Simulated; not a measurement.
# Pb2Ti2O6, r2SCAN +U: a self-consistent calculation at fixed positions

Program: an electronic-structure code (development build), plane waves with its own PAW datasets. The cell matches entry 2107524 of the Crystallography Open Database, at 1.023 times its volume per atom.

## Input

Lengths are in Å, energies in eV and positions fractional. Keys for the starting density, mixing and convergence are left out.

```yaml
crystal:
  lattice:
    - [7.9009833, 0.0, 0.0]
    - [0.0, 3.95049165, 0.0]
    - [0.0, 0.0, 4.13325138]
  atoms:
    - { symbol: Pb, position: [0.0, 0.0, 0.0] }
    - { symbol: Pb, position: [0.5, 0.0, 0.0] }
    - { symbol: Ti, position: [0.25, 0.5, 0.5325] }
    - { symbol: Ti, position: [0.75, 0.5, 0.5325] }
    - { symbol: O, position: [0.25, 0.5, 0.096] }
    - { symbol: O, position: [0.75, 0.5, 0.096] }
    - { symbol: O, position: [0.25, 0.0, 0.596] }
    - { symbol: O, position: [0.75, 0.0, 0.596] }
    - { symbol: O, position: [0.0, 0.5, 0.596] }
    - { symbol: O, position: [0.5, 0.5, 0.596] }
kpoints:
  mp_grid: { grid: [3, 5, 4], shift: [0.5, 0.5, 0.5] }
magnetization:
  spin_polarized: true
scf:
  occupations: { method: fermi_dirac }
hamiltonian:
  pseudopotentials: { kind: paw }
  xc: r2scan
  hubbard:
    projectors: all-electron-ortho-atomic
    sites: [{ species: Ti, l: d, u_eff: 5.88 }]
basis:
  ecutwfc: 500
```

## Result

- Free energy: -32262.0780 eV per cell, -3226.2078 eV per atom (its zero depends on the PAW datasets)
- Energy extrapolated to zero smearing: -32262.0780 eV per cell
- Valence electrons: 88
- k-points at the start of the run: 12
- Spin: collinear, with every site's spin moment under 0.01 μB

Electrons near each atom are the smooth valence density's integral over a sphere (radii in Å: Pb 1.40, Ti 1.40, O 0.95). The spheres may overlap, only waves up to 11 Å⁻¹ are summed, and the values aren't ionic charges.

| Atom | Electrons |
|---|---|
| Pb 1 | 11.79 |
| Pb 2 | 11.79 |
| Ti 3 | 11.66 |
| Ti 4 | 11.66 |
| O 5 | 5.74 |
| O 6 | 5.74 |
| O 7 | 5.76 |
| O 8 | 5.76 |
| O 9 | 5.76 |
| O 10 | 5.76 |

Long-wave Fourier components of the smooth valence density, as its integral over the cell times exp(-iG·r), in electrons:

| h k l | d, Å | Re | Im |
|---|---|---|---|
| 0 0 1 | 4.133 | -6.33 | 9.32 |
| 0 1 0 | 3.950 | -8.47 | 0.00 |
| 2 0 0 | 3.950 | -8.47 | 0.00 |
| 0 1 1 | 2.856 | 20.2 | 2.25 |
| 0 1 -1 | 2.856 | 20.2 | -2.25 |
| 2 0 1 | 2.856 | 20.2 | 2.25 |
| 2 0 -1 | 2.856 | 20.2 | -2.25 |
| 2 1 0 | 2.793 | 18.4 | 0.00 |
| 2 -1 0 | 2.793 | 18.4 | 0.00 |
| 2 1 1 | 2.314 | 18.1 | -10.3 |
| 2 1 -1 | 2.314 | 18.1 | 10.3 |
| 2 -1 1 | 2.314 | 18.1 | -10.3 |
| 2 -1 -1 | 2.314 | 18.1 | 10.3 |
| 0 0 2 | 2.067 | 24.9 | -22.0 |

This state isn't known to be the ground state.
